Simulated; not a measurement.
# K2H2F4C, LDA: a self-consistent calculation at fixed positions

Program: an electronic-structure code (development build), plane waves with its own PAW datasets. The cell is a crystal's, with a point defect. It was generated, and needn't be a real material.

## Input

Lengths are in Å, energies in eV and positions fractional. Keys for the starting density, mixing and convergence are left out.

```yaml
crystal:
  lattice:
    - [-2.85834, 2.86904, 3.419605]
    - [2.823054, -2.921842, 3.434189]
    - [2.801044, 2.864547, -3.463568]
  atoms:
    - { symbol: K, position: [0.996261, 0.995926, 0.988124] }
    - { symbol: K, position: [0.499776, 0.494187, 0.992839] }
    - { symbol: H, position: [0.494996, 0.002425, 0.501943] }
    - { symbol: H, position: [0.004622, 0.50238, 0.499966] }
    - { symbol: F, position: [0.640862, 0.145318, 0.785061] }
    - { symbol: F, position: [0.141203, 0.364302, 0.505133] }
    - { symbol: F, position: [0.376078, 0.863268, 0.228099] }
    - { symbol: F, position: [0.866954, 0.644043, 0.508117] }
    - { symbol: C, position: [0.647735, 0.19043, 0.332069] }
kpoints:
  mp_grid: { grid: [4, 4, 5], shift: [0.5, 0.5, 0.5] }
magnetization:
  spin_polarized: false
scf:
  occupations: { method: fermi_dirac, width: 0.0227 }
  lower_state_search: "off"
hamiltonian:
  pseudopotentials: { kind: paw }
  xc: lda
basis:
  ecutwfc: 420
```

## Result

- Free energy: -6437.1617 eV per cell, -715.2402 eV per atom (its zero depends on the PAW datasets)
- Energy extrapolated to zero smearing: -6437.1562 eV per cell
- Valence electrons: 52
- k-points at the start of the run: 40
- Spin: not polarised

Electrons near each atom are the smooth valence density's integral over a sphere (radii in Å: K 1.40, H 0.66, F 0.96, C 1.06). The spheres may overlap, only waves up to 11 Å⁻¹ are summed, and the values aren't ionic charges.

| Atom | Electrons |
|---|---|
| K 1 | 8.21 |
| K 2 | 8.24 |
| H 3 | 1.01 |
| H 4 | 0.97 |
| F 5 | 6.80 |
| F 6 | 6.80 |
| F 7 | 6.82 |
| F 8 | 6.81 |
| C 9 | 3.20 |

Long-wave Fourier components of the smooth valence density, as its integral over the cell times exp(-iG·r), in electrons:

| h k l | d, Å | Re | Im |
|---|---|---|---|
| 0 1 -1 | 4.431 | 1.97 | 2.04 |
| 1 0 -1 | 4.370 | -1.75 | -2.92 |
| 1 0 0 | 4.364 | -2.11 | 2.87 |
| 0 1 0 | 4.324 | 1.01 | -3.06 |
| 1 -1 0 | 4.056 | -1.51 | -0.70 |
| 0 0 1 | 3.974 | -0.17 | -1.17 |
| 1 1 -1 | 3.426 | 33.1 | -0.63 |
| 1 -1 1 | 2.866 | 8.03 | 2.35 |
| 1 -1 -1 | 2.812 | 7.44 | -2.13 |
| 0 2 -1 | 2.622 | 1.66 | -0.53 |
| 1 1 -2 | 2.619 | 0.86 | -2.56 |
| 2 0 -1 | 2.613 | 1.49 | 0.69 |
| 1 1 0 | 2.572 | 0.46 | 2.45 |
| 1 -2 1 | 2.417 | 13.6 | 0.73 |

This state isn't known to be the ground state.
